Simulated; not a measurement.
# Ti2Pb2O6, PBE +U: a self-consistent calculation at fixed positions

Program: an electronic-structure code (development build), plane waves with its own PAW datasets. The cell matches entry 1525905 of the Crystallography Open Database, at 1.010 times its volume per atom.

## Input

Lengths are in Å, energies in eV and positions fractional. Keys for the starting density, mixing and convergence are left out.

```yaml
crystal:
  lattice:
    - [3.91313255, 0.0, 0.0]
    - [0.0, 3.91313255, 0.0]
    - [0.0, 0.0, 8.32931679]
  atoms:
    - { symbol: Ti, position: [0.0, 0.0, 0.01685], spin: 1.0 }
    - { symbol: Ti, position: [0.0, 0.0, 0.51685], spin: 1.0 }
    - { symbol: Pb, position: [0.5, 0.5, 0.25], spin: 0.0 }
    - { symbol: Pb, position: [0.5, 0.5, 0.75], spin: 0.0 }
    - { symbol: O, position: [0.0, 0.0, 0.3044], spin: 0.0 }
    - { symbol: O, position: [0.0, 0.0, 0.8044], spin: 0.0 }
    - { symbol: O, position: [0.5, 0.0, 0.05615], spin: 0.0 }
    - { symbol: O, position: [0.5, 0.0, 0.55615], spin: 0.0 }
    - { symbol: O, position: [0.0, 0.5, 0.05615], spin: 0.0 }
    - { symbol: O, position: [0.0, 0.5, 0.55615], spin: 0.0 }
kpoints:
  mp_grid: { grid: [5, 5, 2], shift: [0.5, 0.5, 0.0] }
magnetization:
  spin_polarized: true
scf:
  occupations: { method: methfessel_paxton, width: 0.1621 }
  lower_state_search: "off"
hamiltonian:
  pseudopotentials: { kind: paw }
  xc: pbe
  hubbard:
    projectors: all-electron-ortho-atomic
    sites: [{ species: Ti, l: d, u: 7.41, j: 0.81 }]
basis:
  ecutwfc: 420
```

## Result

- Free energy: -32213.8310 eV per cell, -3221.3831 eV per atom (its zero depends on the PAW datasets)
- Energy extrapolated to zero smearing: -32213.8310 eV per cell
- Valence electrons: 88
- k-points at the start of the run: 12
- Spin: collinear, with every site's spin moment under 0.01 μB

Electrons near each atom are the smooth valence density's integral over a sphere (radii in Å: Ti 1.40, Pb 1.40, O 0.95). The spheres may overlap, only waves up to 11 Å⁻¹ are summed, and the values aren't ionic charges.

| Atom | Electrons |
|---|---|
| Ti 1 | 11.85 |
| Ti 2 | 11.85 |
| Pb 3 | 11.84 |
| Pb 4 | 11.84 |
| O 5 | 5.73 |
| O 6 | 5.73 |
| O 7 | 5.74 |
| O 8 | 5.74 |
| O 9 | 5.74 |
| O 10 | 5.74 |

Long-wave Fourier components of the smooth valence density, as its integral over the cell times exp(-iG·r), in electrons:

| h k l | d, Å | Re | Im |
|---|---|---|---|
| 0 0 2 | 4.165 | 5.51 | -10.5 |
| 0 1 0 | 3.913 | 8.47 | 0.00 |
| 1 0 0 | 3.913 | 8.47 | 0.00 |
| 0 1 2 | 2.852 | 20.6 | 2.68 |
| 0 1 -2 | 2.852 | 20.6 | -2.68 |
| 1 0 2 | 2.852 | 20.6 | 2.68 |
| 1 0 -2 | 2.852 | 20.6 | -2.68 |
| 1 1 0 | 2.767 | 18.3 | 0.00 |
| 1 -1 0 | 2.767 | 18.3 | 0.00 |
| 1 1 2 | 2.305 | -16.6 | 11.8 |
| 1 1 -2 | 2.305 | -16.6 | -11.8 |
| 1 -1 2 | 2.305 | -16.6 | 11.8 |
| 1 -1 -2 | 2.305 | -16.6 | -11.8 |
| 0 0 4 | 2.082 | 21.6 | -23.2 |

This state isn't known to be the ground state.
